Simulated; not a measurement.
# CuSe, r2SCAN: a self-consistent calculation at fixed positions

Program: an electronic-structure code (development build), plane waves with its own PAW datasets. The cell is a known structure type with other elements put in, at an estimated volume. It was generated, and needn't be a real material.

## Input

Lengths are in Å, energies in eV and positions fractional. Keys for the starting density, mixing and convergence are left out.

```yaml
crystal:
  lattice:
    - [0.0, 2.8044313, 2.8044313]
    - [2.8044313, 0.0, 2.8044313]
    - [2.8044313, 2.8044313, 0.0]
  atoms:
    - { symbol: Cu, position: [0.0, 0.0, 0.0], spin: 1.0 }
    - { symbol: Se, position: [0.25, 0.25, 0.25] }
kpoints:
  mp_grid: { grid: [6, 6, 6], shift: [0.0, 0.0, 0.0] }
magnetization:
  spin_polarized: true
scf:
  occupations: { method: fermi_dirac, width: 0.0136 }
hamiltonian:
  pseudopotentials: { kind: paw }
  xc: r2scan
basis:
  ecutwfc: 500
```

## Result

- Free energy: -12109.6575 eV per cell, -6054.8287 eV per atom (its zero depends on the PAW datasets)
- Energy extrapolated to zero smearing: -12109.6565 eV per cell
- Valence electrons: 35
- k-points at the start of the run: 16
- Spin: collinear
- Total spin moment of the cell: about 0.1 μB

Electrons near each atom are the smooth valence density's integral over a sphere (radii in Å: Cu 1.40, Se 1.40). The spheres may overlap, only waves up to 11 Å⁻¹ are summed, and the values aren't ionic charges. The spin moments are the program's own, from other spheres that don't overlap.

| Atom | Electrons | Spin moment, μB |
|---|---|---|
| Cu 1 | 18.47 | 0.07 |
| Se 2 | 15.05 | 0.05 |

Long-wave Fourier components of the smooth valence density, as the integral over the cell of the density times exp(-iG·r), in electrons:

| h k l | d, Å | Re | Im |
|---|---|---|---|
| 0 1 0 | 3.238 | 15.0 | -11.4 |
| 1 0 0 | 3.238 | 15.0 | -11.4 |
| 0 0 1 | 3.238 | 15.0 | -11.4 |
| 1 1 1 | 3.238 | 15.0 | 11.4 |
| 0 1 1 | 2.804 | 3.70 | 0.00 |
| 1 0 1 | 2.804 | 3.70 | 0.00 |
| 1 1 0 | 2.804 | 3.70 | 0.00 |
| 0 1 -1 | 1.983 | 19.0 | 0.00 |
| 1 0 -1 | 1.983 | 19.0 | 0.00 |
| 1 1 2 | 1.983 | 19.0 | 0.00 |
| 1 2 1 | 1.983 | 19.0 | 0.00 |
| 1 -1 0 | 1.983 | 19.0 | 0.00 |
| 2 1 1 | 1.983 | 19.0 | 0.00 |
| 0 2 1 | 1.691 | 9.81 | 6.46 |

This state isn't known to be the ground state.
